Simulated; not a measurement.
# Co2Eu3Zn2P4, a composed functional: a self-consistent calculation at fixed positions

Program: an electronic-structure code (development build), plane waves with its own PAW datasets. The cell is a known structure type with other elements put in, then strained and with its atoms displaced. It was generated, and needn't be a real material.

## Input

Lengths are in Å, energies in eV and positions fractional. Keys for the starting density, mixing and convergence are left out.

```yaml
crystal:
  lattice:
    - [4.187076, -0.026124, 0.040218]
    - [-2.116162, 3.567075, -0.018344]
    - [0.147403, 0.007469, 14.976205]
  atoms:
    - { symbol: Co, position: [0.282676, 0.609419, 0.146522] }
    - { symbol: Co, position: [0.667028, 0.315542, 0.859765] }
    - { symbol: Eu, position: [0.031707, 0.004997, 0.998986] }
    - { symbol: Zn, position: [0.312408, 0.686669, 0.553399] }
    - { symbol: Zn, position: [0.64892, 0.35321, 0.444168] }
    - { symbol: Eu, position: [0.016315, 0.017792, 0.276927] }
    - { symbol: Eu, position: [0.998486, 0.983152, 0.733479] }
    - { symbol: P, position: [0.331879, 0.642914, 0.870015] }
    - { symbol: P, position: [0.689615, 0.314508, 0.139739] }
    - { symbol: P, position: [0.277064, 0.639149, 0.397564] }
    - { symbol: P, position: [0.66212, 0.288136, 0.616776] }
kpoints:
  mp_grid: { grid: [5, 5, 2], shift: [0.0, 0.5, 0.0] }
magnetization:
  spin_polarized: false
scf:
  occupations: { method: fermi_dirac }
  lower_state_search: standard
hamiltonian:
  pseudopotentials: { kind: paw }
  xc: { exchange: r2scan, correlation: pbe }
basis:
  ecutwfc: 500
```

## Result

- Free energy: -46273.0089 eV per cell, -4206.6372 eV per atom (its zero depends on the PAW datasets)
- Energy extrapolated to zero smearing: -46272.8160 eV per cell
- Valence electrons: 129
- k-points at the start of the run: 26
- Spin: not polarised

Electrons near each atom are the smooth valence density's integral over a sphere (radii in Å: Co 1.39, Eu 1.40, Zn 1.40, P 1.39). The spheres may overlap, only waves up to 11 Å⁻¹ are summed, and the values aren't ionic charges.

| Atom | Electrons |
|---|---|
| Co 1 | 16.77 |
| Co 2 | 16.71 |
| Eu 3 | 14.62 |
| Zn 4 | 11.35 |
| Zn 5 | 11.27 |
| Eu 6 | 14.69 |
| Eu 7 | 14.69 |
| P 8 | 4.67 |
| P 9 | 4.75 |
| P 10 | 4.73 |
| P 11 | 4.63 |

Long-wave Fourier components of the smooth valence density, as its integral over the cell times exp(-iG·r), in electrons:

| h k l | d, Å | Re | Im |
|---|---|---|---|
| 0 0 1 | 14.974 | 9.64 | -0.18 |
| 0 0 2 | 7.487 | -3.51 | 2.55 |
| 0 0 3 | 4.991 | -16.8 | 0.74 |
| 0 0 4 | 3.744 | -0.56 | 1.36 |
| 1 -1 0 | 3.627 | 3.19 | -3.27 |
| 1 0 0 | 3.587 | 10.4 | -6.09 |
| 0 1 0 | 3.554 | 2.91 | -4.07 |
| 1 -1 1 | 3.538 | 21.6 | -0.92 |
| 1 -1 -1 | 3.512 | -5.36 | 2.80 |
| 1 0 1 | 3.502 | -5.27 | -4.07 |
| 1 0 -1 | 3.475 | 25.1 | 1.84 |
| 0 1 1 | 3.459 | 15.0 | 1.34 |
| 0 1 -1 | 3.457 | -2.00 | -9.17 |
| 1 -1 2 | 3.285 | 10.6 | -0.27 |

This state isn't known to be the ground state.
